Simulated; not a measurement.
# Mn2As2, r2SCAN +U: a self-consistent calculation at fixed positions

Program: an electronic-structure code (development build), plane waves with its own PAW datasets. The cell is a known structure type with other elements put in, at an estimated volume. It was generated, and needn't be a real material.

## Input

Lengths are in Å, energies in eV and positions fractional. Keys for the starting density, mixing and convergence are left out.

```yaml
crystal:
  lattice:
    - [5.22306048, 2.61153024, 2.61153024]
    - [2.61153024, 5.22306048, 2.61153024]
    - [2.61153024, 2.61153024, 5.22306048]
  atoms:
    - { symbol: Mn, position: [0.0, 0.0, 0.0], spin: 4.0 }
    - { symbol: Mn, position: [0.5, 0.5, 0.5], spin: 4.0 }
    - { symbol: As, position: [0.25, 0.25, 0.25] }
    - { symbol: As, position: [0.75, 0.75, 0.75] }
kpoints:
  mp_grid: { grid: [6, 6, 6], shift: [0.0, 0.0, 0.0] }
magnetization:
  spin_polarized: true
scf:
  occupations: { method: gaussian, width: 0.0513 }
hamiltonian:
  pseudopotentials: { kind: paw }
  xc: r2scan
  hubbard:
    projectors: all-electron-ortho-atomic
    sites: [{ species: Mn, l: d, u_eff: 4.57 }]
basis:
  ecutwfc: 500
```

## Result

- Free energy: -17536.1143 eV per cell, -4384.0286 eV per atom (its zero depends on the PAW datasets)
- Energy extrapolated to zero smearing: -17536.1137 eV per cell
- Valence electrons: 60
- k-points at the start of the run: 32
- Spin: collinear
- Total spin moment of the cell: about 8.1 μB

Electrons near each atom are the smooth valence density's integral over a sphere (radii in Å: Mn 1.40, As 1.40). The spheres may overlap, only waves up to 11 Å⁻¹ are summed, and the values aren't ionic charges. The spin moments are the program's own, from other spheres that don't overlap.

| Atom | Electrons | Spin moment, μB |
|---|---|---|
| Mn 1 | 14.07 | 4.33 |
| Mn 2 | 14.07 | 4.33 |
| As 3 | 14.30 | -0.36 |
| As 4 | 14.30 | -0.36 |

Long-wave Fourier components of the smooth valence density, as its integral over the cell times exp(-iG·r), in electrons:

| h k l | d, Å | Re | Im |
|---|---|---|---|
| 0 1 1 | 3.015 | 0.35 | 0.00 |
| 1 1 0 | 3.015 | 0.35 | 0.00 |
| 2 2 2 | 3.015 | 0.37 | 0.00 |
| 1 0 1 | 3.015 | 0.35 | 0.00 |
| 1 2 1 | 2.611 | 37.0 | 0.00 |
| 1 1 2 | 2.611 | 37.0 | 0.00 |
| 2 1 1 | 2.611 | 37.0 | 0.00 |
| 2 3 3 | 1.847 | 26.9 | 0.00 |
| 3 2 3 | 1.847 | 26.9 | 0.00 |
| 3 3 2 | 1.847 | 26.9 | 0.00 |
| 0 1 -1 | 1.847 | 26.9 | 0.00 |
| 1 0 -1 | 1.847 | 26.9 | 0.00 |
| 1 -1 0 | 1.847 | 26.9 | 0.00 |
| 3 3 4 | 1.575 | 0.61 | 0.00 |

This state isn't known to be the ground state.
